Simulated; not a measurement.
# Ca4Cd2As3, r2SCAN: a self-consistent calculation at fixed positions

Program: an electronic-structure code (development build), plane waves with its own PAW datasets. The cell is a crystal's, with a point defect. It was generated, and needn't be a real material.

## Input

Lengths are in Å, energies in eV and positions fractional. Keys for the starting density, mixing and convergence are left out.

```yaml
crystal:
  lattice:
    - [4.305732, -0.004934, -0.002866]
    - [2.162299, -8.236632, 0.06368]
    - [0.004742, 0.056345, -7.133347]
  atoms:
    - { symbol: Ca, position: [0.397642, 0.360797, 0.449528] }
    - { symbol: Ca, position: [0.711152, 0.568242, 0.915799] }
    - { symbol: Ca, position: [0.526512, 0.0649, 0.753452] }
    - { symbol: Ca, position: [0.568621, 0.945504, 0.324179] }
    - { symbol: Cd, position: [0.071195, 0.82582, 0.578727] }
    - { symbol: Cd, position: [0.893905, 0.177509, 0.0549] }
    - { symbol: As, position: [0.922769, 0.142436, 0.510257] }
    - { symbol: As, position: [0.374033, 0.356829, 0.010119] }
    - { symbol: As, position: [0.691942, 0.614506, 0.492572] }
kpoints:
  mp_grid: { grid: [4, 3, 3], shift: [0.0, 0.0, 0.5] }
magnetization:
  spin_polarized: false
scf:
  occupations: { method: fermi_dirac }
  lower_state_search: "off"
hamiltonian:
  pseudopotentials: { kind: paw }
  xc: r2scan
basis:
  ecutwfc: 500
```

## Result

- Free energy: -38422.0147 eV per cell, -4269.1127 eV per atom (its zero depends on the PAW datasets)
- Energy extrapolated to zero smearing: -38421.9497 eV per cell
- Valence electrons: 125
- k-points at the start of the run: 19
- Spin: not polarised

Electrons near each atom are the smooth valence density's integral over a sphere (radii in Å: Ca 1.40, Cd 1.40, As 1.40). The spheres may overlap, only waves up to 11 Å⁻¹ are summed, and the values aren't ionic charges.

| Atom | Electrons |
|---|---|
| Ca 1 | 8.52 |
| Ca 2 | 8.39 |
| Ca 3 | 8.57 |
| Ca 4 | 8.48 |
| Cd 5 | 18.84 |
| Cd 6 | 18.86 |
| As 7 | 14.34 |
| As 8 | 14.28 |
| As 9 | 14.07 |

Long-wave Fourier components of the smooth valence density, as its integral over the cell times exp(-iG·r), in electrons:

| h k l | d, Å | Re | Im |
|---|---|---|---|
| 0 1 0 | 8.233 | 9.08 | -16.7 |
| 0 0 1 | 7.133 | -17.2 | 4.53 |
| 0 1 -1 | 5.434 | -0.53 | -31.2 |
| 0 1 1 | 5.349 | -21.1 | -28.3 |
| 1 1 0 | 4.168 | 19.2 | 3.25 |
| 1 0 0 | 4.163 | 4.49 | 17.9 |
| 0 2 0 | 4.117 | -9.12 | -10.7 |
| 1 0 1 | 3.604 | -5.74 | 1.63 |
| 1 1 -1 | 3.603 | -0.22 | -1.01 |
| 1 1 1 | 3.594 | -7.81 | 2.33 |
| 0 2 -1 | 3.590 | -3.55 | -1.87 |
| 1 0 -1 | 3.587 | -11.3 | -5.29 |
| 0 0 2 | 3.566 | 51.3 | -8.99 |
| 0 2 1 | 3.541 | 3.79 | 0.62 |

This state isn't known to be the ground state.
